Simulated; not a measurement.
# Ni4Si2O8, r2SCAN: a self-consistent calculation at fixed positions

Program: an electronic-structure code (development build), plane waves with its own PAW datasets. The cell is strained, with displaced atoms. It was generated, and needn't be a real material.

## Input

Lengths are in Å, energies in eV and positions fractional. Keys for the starting density, mixing and convergence are left out.

```yaml
crystal:
  lattice:
    - [0.070323, 4.089858, 4.117716]
    - [4.015654, 0.074414, 4.113625]
    - [4.057457, 4.127571, 0.032611]
  atoms:
    - { symbol: Ni, position: [0.505813, 0.50553, 0.485526] }
    - { symbol: Ni, position: [0.996642, 0.470855, 0.511328] }
    - { symbol: Ni, position: [0.481359, 0.48918, 0.015865] }
    - { symbol: Ni, position: [0.488603, 0.011104, 0.508595] }
    - { symbol: Si, position: [0.122543, 0.10969, 0.119528] }
    - { symbol: Si, position: [0.889742, 0.872915, 0.86399] }
    - { symbol: O, position: [0.229193, 0.248508, 0.2619] }
    - { symbol: O, position: [0.220202, 0.763318, 0.749589] }
    - { symbol: O, position: [0.240862, 0.256886, 0.764464] }
    - { symbol: O, position: [0.750289, 0.229827, 0.751936] }
    - { symbol: O, position: [0.766142, 0.240154, 0.24321] }
    - { symbol: O, position: [0.757776, 0.779227, 0.737626] }
    - { symbol: O, position: [0.236937, 0.764836, 0.249546] }
    - { symbol: O, position: [0.752766, 0.74731, 0.249092] }
kpoints:
  mp_grid: { grid: [4, 4, 4], shift: [0.0, 0.0, 0.0] }
magnetization:
  spin_polarized: false
scf:
  occupations: { method: gaussian, width: 0.0695 }
  lower_state_search: "off"
hamiltonian:
  pseudopotentials: { kind: paw }
  xc: r2scan
basis:
  ecutwfc: 500
```

## Result

- Free energy: -29206.8567 eV per cell, -2086.2041 eV per atom (its zero depends on the PAW datasets)
- Energy extrapolated to zero smearing: -29206.8232 eV per cell
- Valence electrons: 128
- k-points at the start of the run: 36
- Spin: not polarised

Electrons near each atom are the smooth valence density's integral over a sphere (radii in Å: Ni 1.38, Si 1.40, O 0.95). The spheres may overlap, only waves up to 11 Å⁻¹ are summed, and the values aren't ionic charges.

| Atom | Electrons |
|---|---|
| Ni 1 | 17.74 |
| Ni 2 | 17.91 |
| Ni 3 | 17.59 |
| Ni 4 | 17.76 |
| Si 5 | 6.27 |
| Si 6 | 6.71 |
| O 7 | 5.77 |
| O 8 | 5.93 |
| O 9 | 5.83 |
| O 10 | 5.85 |
| O 11 | 5.84 |
| O 12 | 5.80 |
| O 13 | 5.87 |
| O 14 | 5.75 |

Long-wave Fourier components of the smooth valence density, as the integral over the cell of the density times exp(-iG·r), in electrons:

| h k l | d, Å | Re | Im |
|---|---|---|---|
| 1 1 1 | 4.753 | 25.7 | 2.09 |
| 0 0 1 | 4.703 | -28.4 | -0.85 |
| 1 0 0 | 4.643 | -24.7 | -1.99 |
| 0 1 0 | 4.637 | -25.3 | -4.31 |
| 1 1 0 | 4.099 | 0.55 | -0.03 |
| 1 0 1 | 4.070 | 0.02 | 1.24 |
| 0 1 1 | 4.000 | -0.02 | 5.20 |
| 2 1 1 | 2.901 | -1.75 | -1.06 |
| 1 1 2 | 2.893 | -1.59 | -0.55 |
| 0 1 -1 | 2.876 | 1.01 | -1.85 |
| 1 2 1 | 2.873 | -1.16 | -8.70 |
| 1 0 -1 | 2.853 | 1.59 | -4.26 |
| 1 -1 0 | 2.814 | 1.82 | 1.45 |
| 2 2 1 | 2.482 | -24.5 | 0.05 |

This state isn't known to be the ground state. Spin polarisation was switched off, and a magnetic state may lie much lower.
